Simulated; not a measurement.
# Te, a composed functional: a self-consistent calculation at fixed positions

Program: an electronic-structure code (development build), plane waves with its own PAW datasets. The system is an isolated atom, molecule or cluster in a periodic box.

## Input

Lengths are in Å, energies in eV and positions fractional. Keys for the starting density, mixing and convergence are left out.

```yaml
crystal:
  lattice:
    - [11.494636, 0.0, 0.0]
    - [0.0, 9.251106, 0.0]
    - [0.0, 0.0, 8.84759]
  atoms:
    - { symbol: Te, position: [0.879377, 0.875841, 0.305854] }
kpoints:
  mp_grid: { grid: [1, 1, 1], shift: [0.0, 0.0, 0.0] }
magnetization:
  spin_polarized: false
scf:
  occupations: { method: gaussian, width: 0.2842 }
  lower_state_search: "off"
hamiltonian:
  pseudopotentials: { kind: paw }
  xc:
    exchange: { pbe: { weight: 1.0, kappa: 0.58, mu: 0.1175 } }
    correlation: pbe
basis:
  ecutwfc: 420
```

## Result

- Free energy: -6880.5425 eV per cell, -6880.5425 eV per atom (its zero depends on the PAW datasets)
- Energy extrapolated to zero smearing: -6880.3233 eV per cell
- Valence electrons: 16
- k-points at the start of the run: 1
- Spin: not polarised

Electrons near each atom are the smooth valence density's integral over a sphere (radii in Å: Te 1.40). The spheres may overlap, only waves up to 11 Å⁻¹ are summed, and the values aren't ionic charges.

| Atom | Electrons |
|---|---|
| Te 1 | 13.82 |

Long-wave Fourier components of the smooth valence density, as its integral over the cell times exp(-iG·r), in electrons:

| h k l | d, Å | Re | Im |
|---|---|---|---|
| 1 0 0 | 11.495 | 11.1 | 10.5 |
| 0 1 0 | 9.251 | 10.6 | 10.5 |
| 0 0 1 | 8.848 | -5.09 | -13.9 |
| 1 1 0 | 7.207 | 0.47 | 14.3 |
| 1 -1 0 | 7.207 | 14.3 | -0.32 |
| 1 0 1 | 7.011 | 5.62 | -13.0 |
| 1 0 -1 | 7.011 | -12.7 | 6.33 |
| 0 1 1 | 6.394 | 5.77 | -12.6 |
| 0 1 -1 | 6.394 | -12.6 | 5.91 |
| 2 0 0 | 5.747 | 0.74 | 13.4 |
| 1 1 1 | 5.588 | 12.3 | -4.99 |
| 1 1 -1 | 5.588 | -12.7 | -4.17 |
| 1 -1 1 | 5.588 | -4.86 | -12.4 |
| 1 -1 -1 | 5.588 | -4.30 | 12.6 |

This state isn't known to be the ground state.
